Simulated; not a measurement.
# LaSn3, r2SCAN: a self-consistent calculation at fixed positions

Program: an electronic-structure code (development build), plane waves with its own PAW datasets. The cell is a known structure type with other elements put in, at an estimated volume. It was generated, and needn't be a real material.

## Input

Lengths are in Å, energies in eV and positions fractional. Keys for the starting density, mixing and convergence are left out.

```yaml
crystal:
  lattice:
    - [4.720013, 0.0, 0.0]
    - [0.0, 4.720013, 0.0]
    - [0.0, 0.0, 4.720013]
  atoms:
    - { symbol: La, position: [0.0, 0.0, 0.0] }
    - { symbol: Sn, position: [0.0, 0.5, 0.5] }
    - { symbol: Sn, position: [0.5, 0.0, 0.5] }
    - { symbol: Sn, position: [0.5, 0.5, 0.0] }
kpoints:
  mp_grid: { grid: [4, 4, 4], shift: [0.0, 0.0, 0.0] }
magnetization:
  spin_polarized: false
scf:
  occupations: { method: fermi_dirac }
  lower_state_search: "off"
hamiltonian:
  pseudopotentials: { kind: paw }
  xc: r2scan
basis:
  ecutwfc: 500
```

## Result

- Free energy: -24382.7686 eV per cell, -6095.6922 eV per atom (its zero depends on the PAW datasets)
- Energy extrapolated to zero smearing: -24382.7284 eV per cell
- Valence electrons: 53
- k-points at the start of the run: 10
- Spin: not polarised

Electrons near each atom are the smooth valence density's integral over a sphere (radii in Å: La 1.40, Sn 1.40). The spheres may overlap, only waves up to 11 Å⁻¹ are summed, and the values aren't ionic charges.

| Atom | Electrons |
|---|---|
| La 1 | 8.28 |
| Sn 2 | 12.24 |
| Sn 3 | 12.24 |
| Sn 4 | 12.24 |

Long-wave Fourier components of the smooth valence density, as its integral over the cell times exp(-iG·r), in electrons:

| h k l | d, Å | Re | Im |
|---|---|---|---|
| 0 0 1 | 4.720 | -3.93 | 0.00 |
| 0 1 0 | 4.720 | -3.93 | 0.00 |
| 1 0 0 | 4.720 | -3.93 | 0.00 |
| 0 1 1 | 3.338 | -4.26 | 0.00 |
| 0 1 -1 | 3.338 | -4.26 | 0.00 |
| 1 0 1 | 3.338 | -4.26 | 0.00 |
| 1 0 -1 | 3.338 | -4.26 | 0.00 |
| 1 1 0 | 3.338 | -4.26 | 0.00 |
| 1 -1 0 | 3.338 | -4.26 | 0.00 |
| 1 1 1 | 2.725 | 25.6 | 0.00 |
| 1 1 -1 | 2.725 | 25.6 | 0.00 |
| 1 -1 1 | 2.725 | 25.6 | 0.00 |
| 1 -1 -1 | 2.725 | 25.6 | 0.00 |
| 0 0 2 | 2.360 | 21.5 | 0.00 |

This state isn't known to be the ground state.
